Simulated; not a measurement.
# F2Ba2O2Pd, PBE with spin-orbit coupling: a self-consistent calculation at fixed positions

Program: an electronic-structure code (development build), plane waves with its own PAW datasets. The cell is strained, with displaced atoms. It was generated, and needn't be a real material.

## Input

Lengths are in Å, energies in eV and positions fractional. Keys for the starting density, mixing and convergence are left out.

```yaml
crystal:
  lattice:
    - [-0.036741, 4.137967, -0.013659]
    - [4.000551, -0.036741, -0.001357]
    - [1.984207, 2.073784, -7.157846]
  atoms:
    - { symbol: F, position: [0.742127, 0.202602, 0.478732] }
    - { symbol: F, position: [0.259136, 0.755631, 0.488483] }
    - { symbol: Ba, position: [0.424953, 0.332989, 0.265885] }
    - { symbol: Ba, position: [0.654934, 0.619141, 0.77303] }
    - { symbol: O, position: [0.532643, 0.005192, 0.989941] }
    - { symbol: O, position: [0.998348, 0.536437, 0.007218] }
    - { symbol: Pd, position: [0.012446, 0.963224, 0.01038], spin: 1, spin_axis: [0.25729, 0.26891, -0.92816] }
kpoints:
  mp_grid: { grid: [5, 5, 3], shift: [0.5, 0.0, 0.5] }
magnetization:
  noncollinear: true
  spin_orbit: true
scf:
  occupations: { method: fermi_dirac, width: 0.0116 }
hamiltonian:
  pseudopotentials: { kind: paw_fr }
  xc: pbe
basis:
  ecutwfc: 420
```

## Result

- Free energy: -21640.3122 eV per cell, -3091.4732 eV per atom (its zero depends on the PAW datasets)
- Energy extrapolated to zero smearing: -21640.3116 eV per cell
- Valence electrons: 64
- k-points at the start of the run: 75
- Spin: spinor wavefunctions
- Total spin moment of the cell: about (0.0, 0.0, -0.1) μB

Electrons near each atom are the smooth valence density's integral over a sphere (radii in Å: F 0.96, Ba 1.40, O 0.95, Pd 1.40). The spheres may overlap, only waves up to 11 Å⁻¹ are summed, and the values aren't ionic charges. The spin moments are the program's own, under a smooth weight round each atom that overlaps its neighbours', so an atom can show some of a neighbour's spin and they needn't add up to the total.

| Atom | Electrons | Spin moment (x, y, z), μB |
|---|---|---|
| F 1 | 6.71 | 0.00, 0.00, 0.00 |
| F 2 | 6.70 | 0.00, 0.00, 0.00 |
| Ba 3 | 7.49 | 0.00, 0.00, 0.00 |
| Ba 4 | 7.45 | 0.00, 0.00, 0.00 |
| O 5 | 5.68 | 0.00, 0.00, -0.01 |
| O 6 | 5.85 | 0.00, 0.00, -0.01 |
| Pd 7 | 17.97 | 0.01, 0.00, -0.02 |

Long-wave Fourier components of the smooth valence density, as the integral over the cell of the density times exp(-iG·r), in electrons:

| h k l | d, Å | Re | Im |
|---|---|---|---|
| 0 0 1 | 7.150 | 14.7 | -2.45 |
| 1 0 1 | 3.981 | 8.01 | 1.29 |
| 1 0 0 | 3.967 | 5.48 | 2.00 |
| 0 1 1 | 3.853 | 3.10 | 2.97 |
| 0 1 0 | 3.852 | 9.08 | 3.40 |
| 0 0 2 | 3.575 | 25.6 | 3.19 |
| 1 0 2 | 3.135 | 15.1 | -5.24 |
| 1 0 -1 | 3.115 | 17.0 | 0.69 |
| 0 1 2 | 3.065 | 18.5 | 3.51 |
| 0 1 -1 | 3.063 | 15.1 | 5.20 |
| 1 -1 0 | 2.902 | -2.68 | -4.79 |
| 1 1 1 | 2.850 | -1.46 | -0.90 |
| 1 -1 1 | 2.693 | 11.3 | -4.18 |
| 1 -1 -1 | 2.685 | 13.2 | -5.46 |

This state isn't known to be the ground state.
